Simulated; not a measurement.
# YSi2Au2, RPBE: a self-consistent calculation at fixed positions

Program: an electronic-structure code (development build), plane waves with its own PAW datasets. The cell is a known structure type with other elements put in, then strained and with its atoms displaced. It was generated, and needn't be a real material.

## Input

Lengths are in Å, energies in eV and positions fractional. Keys for the starting density, mixing and convergence are left out.

```yaml
crystal:
  lattice:
    - [-0.093429, 4.238786, -0.083791]
    - [4.224192, -0.093429, 0.012528]
    - [2.050606, 2.171496, -5.079967]
  atoms:
    - { symbol: "Y", position: [0.982866, 0.989103, 0.020733] }
    - { symbol: Si, position: [0.343124, 0.352703, 0.281079] }
    - { symbol: Si, position: [0.713037, 0.639819, 0.734843] }
    - { symbol: Au, position: [0.713501, 0.169418, 0.511639] }
    - { symbol: Au, position: [0.254107, 0.72508, 0.543446] }
kpoints:
  mp_grid: { grid: [5, 5, 4], shift: [0.5, 0.0, 0.0] }
magnetization:
  spin_polarized: false
scf:
  occupations: { method: fermi_dirac, width: 0.0131 }
  lower_state_search: "off"
hamiltonian:
  pseudopotentials: { kind: paw }
  xc: rpbe
basis:
  ecutwfc: 420
```

## Result

- Free energy: -31460.3149 eV per cell, -6292.0630 eV per atom (its zero depends on the PAW datasets)
- Energy extrapolated to zero smearing: -31460.3141 eV per cell
- Valence electrons: 57
- k-points at the start of the run: 51
- Spin: not polarised

Electrons near each atom are the smooth valence density's integral over a sphere (radii in Å: Y 1.40, Si 1.40, Au 1.40). The spheres may overlap, only waves up to 11 Å⁻¹ are summed, and the values aren't ionic charges.

| Atom | Electrons |
|---|---|
| Y 1 | 8.82 |
| Si 2 | 3.63 |
| Si 3 | 4.34 |
| Au 4 | 18.38 |
| Au 5 | 18.43 |

Long-wave Fourier components of the smooth valence density, as its integral over the cell times exp(-iG·r), in electrons:

| h k l | d, Å | Re | Im |
|---|---|---|---|
| 0 0 1 | 5.041 | -23.6 | 4.42 |
| 1 0 1 | 3.959 | 9.98 | 0.15 |
| 0 1 0 | 3.900 | 9.02 | 2.00 |
| 0 1 1 | 3.887 | -3.43 | -1.57 |
| 1 0 0 | 3.850 | 1.66 | 0.63 |
| 1 -1 0 | 3.057 | -15.7 | 5.20 |
| 1 1 1 | 2.925 | -13.6 | -5.65 |
| 1 0 2 | 2.684 | -1.17 | 0.69 |
| 1 -1 1 | 2.651 | 23.7 | -8.57 |
| 0 1 -1 | 2.635 | 4.16 | 0.19 |
| 0 1 2 | 2.623 | 12.9 | -1.02 |
| 1 0 -1 | 2.583 | 5.78 | 0.97 |
| 1 -1 -1 | 2.578 | 23.5 | -0.31 |
| 1 1 2 | 2.557 | 21.8 | 1.16 |

This state isn't known to be the ground state.
